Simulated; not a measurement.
# Sn2AuNi2, PBE: a self-consistent calculation at fixed positions

Program: an electronic-structure code (development build), plane waves with its own PAW datasets. The cell is a known structure type with other elements put in, at an estimated volume. It was generated, and needn't be a real material.

## Input

Lengths are in Å, energies in eV and positions fractional. Keys for the starting density, mixing and convergence are left out.

```yaml
crystal:
  lattice:
    - [0.0, 4.234398, 0.0]
    - [4.234398, 0.0, 0.0]
    - [2.117199, 2.117199, -4.857414]
  atoms:
    - { symbol: Sn, position: [0.38, 0.38, 0.24] }
    - { symbol: Sn, position: [0.62, 0.62, 0.76] }
    - { symbol: Au, position: [0.0, 0.0, 0.0] }
    - { symbol: Ni, position: [0.75, 0.25, 0.5] }
    - { symbol: Ni, position: [0.25, 0.75, 0.5] }
kpoints:
  mp_grid: { grid: [5, 5, 4], shift: [0.5, 0.5, 0.0] }
magnetization:
  spin_polarized: false
scf:
  occupations: { method: fermi_dirac, width: 0.0264 }
  lower_state_search: "off"
hamiltonian:
  pseudopotentials: { kind: paw }
  xc: pbe
basis:
  ecutwfc: 420
```

## Result

- Free energy: -36874.7490 eV per cell, -7374.9498 eV per atom (its zero depends on the PAW datasets)
- Energy extrapolated to zero smearing: -36874.7444 eV per cell
- Valence electrons: 83
- k-points at the start of the run: 33
- Spin: not polarised

Electrons near each atom are the smooth valence density's integral over a sphere (radii in Å: Sn 1.40, Au 1.40, Ni 1.38). The spheres may overlap, only waves up to 11 Å⁻¹ are summed, and the values aren't ionic charges.

| Atom | Electrons |
|---|---|
| Sn 1 | 12.78 |
| Sn 2 | 12.78 |
| Au 3 | 17.67 |
| Ni 4 | 17.77 |
| Ni 5 | 17.77 |

Long-wave Fourier components of the smooth valence density, as its integral over the cell times exp(-iG·r), in electrons:

| h k l | d, Å | Re | Im |
|---|---|---|---|
| 0 0 1 | 4.857 | -15.1 | 0.00 |
| 0 1 0 | 3.882 | -0.25 | 0.00 |
| 0 1 1 | 3.882 | -0.25 | 0.00 |
| 1 0 0 | 3.882 | -0.25 | 0.00 |
| 1 0 1 | 3.882 | -0.25 | 0.00 |
| 1 1 1 | 2.994 | 0.74 | 0.00 |
| 1 -1 0 | 2.994 | 0.74 | 0.00 |
| 0 1 2 | 2.572 | 19.0 | 0.00 |
| 0 1 -1 | 2.572 | 19.0 | 0.00 |
| 1 0 2 | 2.572 | 19.0 | 0.00 |
| 1 0 -1 | 2.572 | 19.0 | 0.00 |
| 1 1 0 | 2.549 | 35.8 | 0.00 |
| 1 1 2 | 2.549 | 35.8 | 0.00 |
| 1 -1 1 | 2.549 | 35.8 | 0.00 |

This state isn't known to be the ground state.
